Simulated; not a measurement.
# CaAs2Mn2, r2SCAN with spin-orbit coupling: a self-consistent calculation at fixed positions

Program: an electronic-structure code (development build), plane waves with its own PAW datasets. The cell is a known structure type with other elements put in, at an estimated volume. It was generated, and needn't be a real material.

## Input

Lengths are in Å, energies in eV and positions fractional. Keys for the starting density, mixing and convergence are left out.

```yaml
crystal:
  lattice:
    - [0.0, 3.94851, 0.0]
    - [3.94851, 0.0, 0.0]
    - [1.974255, 1.974255, -6.387353]
  atoms:
    - { symbol: Ca, position: [0.0, 0.0, 0.0] }
    - { symbol: As, position: [0.357, 0.357, 0.286] }
    - { symbol: As, position: [0.643, 0.643, 0.714] }
    - { symbol: Mn, position: [0.75, 0.25, 0.5], spin: 4.5, spin_axis: [0.28321, 0.28321, -0.91629] }
    - { symbol: Mn, position: [0.25, 0.75, 0.5], spin: -4.5, spin_axis: [0.28321, 0.28321, -0.91629] }
kpoints:
  mp_grid: { grid: [5, 5, 3], shift: [0.0, 0.0, 0.0] }
magnetization:
  noncollinear: true
  spin_orbit: true
scf:
  occupations: { method: fermi_dirac }
hamiltonian:
  pseudopotentials: { kind: paw_fr }
  xc: r2scan
basis:
  ecutwfc: 500
```

## Result

- Free energy: -19353.7961 eV per cell, -3870.7592 eV per atom (its zero depends on the PAW datasets)
- Energy extrapolated to zero smearing: -19353.7894 eV per cell
- Valence electrons: 70
- k-points at the start of the run: 45
- Spin: spinor wavefunctions
- Total spin moment of the cell: about (0.0, 0.0, 0.0) μB

Electrons near each atom are the smooth valence density's integral over a sphere (radii in Å: Ca 1.40, As 1.40, Mn 1.40). The spheres may overlap, only waves up to 11 Å⁻¹ are summed, and the values aren't ionic charges. The spin moments are the program's own, under a smooth weight round each atom that overlaps its neighbours', so an atom can show some of a neighbour's spin and they needn't add up to the total.

| Atom | Electrons | Spin moment (x, y, z), μB |
|---|---|---|
| Ca 1 | 8.28 | 0.00, 0.00, 0.00 |
| As 2 | 14.49 | 0.00, 0.00, 0.00 |
| As 3 | 14.49 | 0.00, 0.00, 0.00 |
| Mn 4 | 14.63 | 0.96, 0.96, -3.10 |
| Mn 5 | 14.63 | -0.96, -0.96, 3.10 |

Long-wave Fourier components of the smooth valence density, as the integral over the cell of the density times exp(-iG·r), in electrons:

| h k l | d, Å | Re | Im |
|---|---|---|---|
| 0 0 1 | 6.387 | -25.1 | 0.00 |
| 0 1 0 | 3.772 | -7.88 | 0.00 |
| 0 1 1 | 3.772 | -7.88 | 0.00 |
| 1 0 0 | 3.772 | -7.88 | 0.00 |
| 1 0 1 | 3.772 | -7.88 | 0.00 |
| 0 0 2 | 3.194 | 8.36 | 0.00 |
| 0 1 2 | 2.895 | 23.2 | 0.00 |
| 0 1 -1 | 2.895 | 23.2 | 0.00 |
| 1 0 2 | 2.895 | 23.2 | 0.00 |
| 1 0 -1 | 2.895 | 23.2 | 0.00 |
| 1 1 1 | 2.792 | 4.71 | 0.00 |
| 1 -1 0 | 2.792 | 4.71 | 0.00 |
| 1 1 0 | 2.558 | 19.4 | 0.00 |
| 1 1 2 | 2.558 | 19.4 | 0.00 |

This state isn't known to be the ground state.
